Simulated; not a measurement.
# Ho2Cs2Se6Zn2, a composed functional: a self-consistent calculation at fixed positions

Program: an electronic-structure code (development build), plane waves with its own PAW datasets. The cell matches entry 4317673 of the Crystallography Open Database, at 0.997 times its volume per atom.

## Input

Lengths are in Å, energies in eV and positions fractional. Keys for the starting density, mixing and convergence are left out.

```yaml
crystal:
  lattice:
    - [4.12362, 0.0, 0.0]
    - [2.06181, -7.899568, 0.0]
    - [0.0, 0.0, -10.887157]
  atoms:
    - { symbol: Ho, position: [0.0, 0.0, 0.0] }
    - { symbol: Ho, position: [0.0, 0.0, 0.5] }
    - { symbol: Cs, position: [0.74104, 0.51792, 0.75] }
    - { symbol: Cs, position: [0.25896, 0.48208, 0.25] }
    - { symbol: Se, position: [0.38157, 0.23686, 0.94264] }
    - { symbol: Se, position: [0.61843, 0.76314, 0.44264] }
    - { symbol: Se, position: [0.61843, 0.76314, 0.05736] }
    - { symbol: Se, position: [0.38157, 0.23686, 0.55736] }
    - { symbol: Se, position: [0.05452, 0.89096, 0.75] }
    - { symbol: Se, position: [0.94548, 0.10904, 0.25] }
    - { symbol: Zn, position: [0.45965, 0.0807, 0.75] }
    - { symbol: Zn, position: [0.54035, 0.9193, 0.25] }
kpoints:
  mp_grid: { grid: [5, 3, 2], shift: [0.5, 0.5, 0.5] }
magnetization:
  spin_polarized: false
scf:
  occupations: { method: fermi_dirac }
  lower_state_search: standard
hamiltonian:
  pseudopotentials: { kind: paw }
  xc: { exchange: r2scan, correlation: pbesol }
basis:
  ecutwfc: 500
```

## Result

- Free energy: -73655.9271 eV per cell, -6137.9939 eV per atom (its zero depends on the PAW datasets)
- Energy extrapolated to zero smearing: -73655.5730 eV per cell
- Valence electrons: 180
- k-points at the start of the run: 8
- Spin: not polarised

Electrons near each atom are the smooth valence density's integral over a sphere (radii in Å: Ho 1.40, Cs 1.40, Se 1.40, Zn 1.40). The spheres may overlap, only waves up to 11 Å⁻¹ are summed, and the values aren't ionic charges.

| Atom | Electrons |
|---|---|
| Ho 1 | 18.78 |
| Ho 2 | 18.78 |
| Cs 3 | 6.68 |
| Cs 4 | 6.68 |
| Se 5 | 15.15 |
| Se 6 | 15.15 |
| Se 7 | 15.15 |
| Se 8 | 15.15 |
| Se 9 | 15.19 |
| Se 10 | 15.19 |
| Zn 11 | 11.32 |
| Zn 12 | 11.32 |

Long-wave Fourier components of the smooth valence density, as its integral over the cell times exp(-iG·r), in electrons:

| h k l | d, Å | Re | Im |
|---|---|---|---|
| 0 1 0 | 7.900 | 71.7 | 0.00 |
| 0 1 1 | 6.394 | 11.1 | 0.00 |
| 0 1 -1 | 6.394 | -11.1 | 0.00 |
| 0 0 2 | 5.444 | 16.6 | 0.00 |
| 0 1 2 | 4.482 | 8.88 | 0.00 |
| 0 1 -2 | 4.482 | 8.88 | 0.00 |
| 1 0 0 | 3.990 | -0.99 | 0.00 |
| 1 1 0 | 3.990 | -0.99 | 0.00 |
| 0 2 0 | 3.950 | 5.20 | 0.00 |
| 1 0 1 | 3.746 | 16.3 | 0.00 |
| 1 0 -1 | 3.746 | -16.3 | 0.00 |
| 1 1 1 | 3.746 | -16.3 | 0.00 |
| 1 1 -1 | 3.746 | 16.3 | 0.00 |
| 0 2 1 | 3.713 | -3.69 | 0.00 |

This state isn't known to be the ground state.
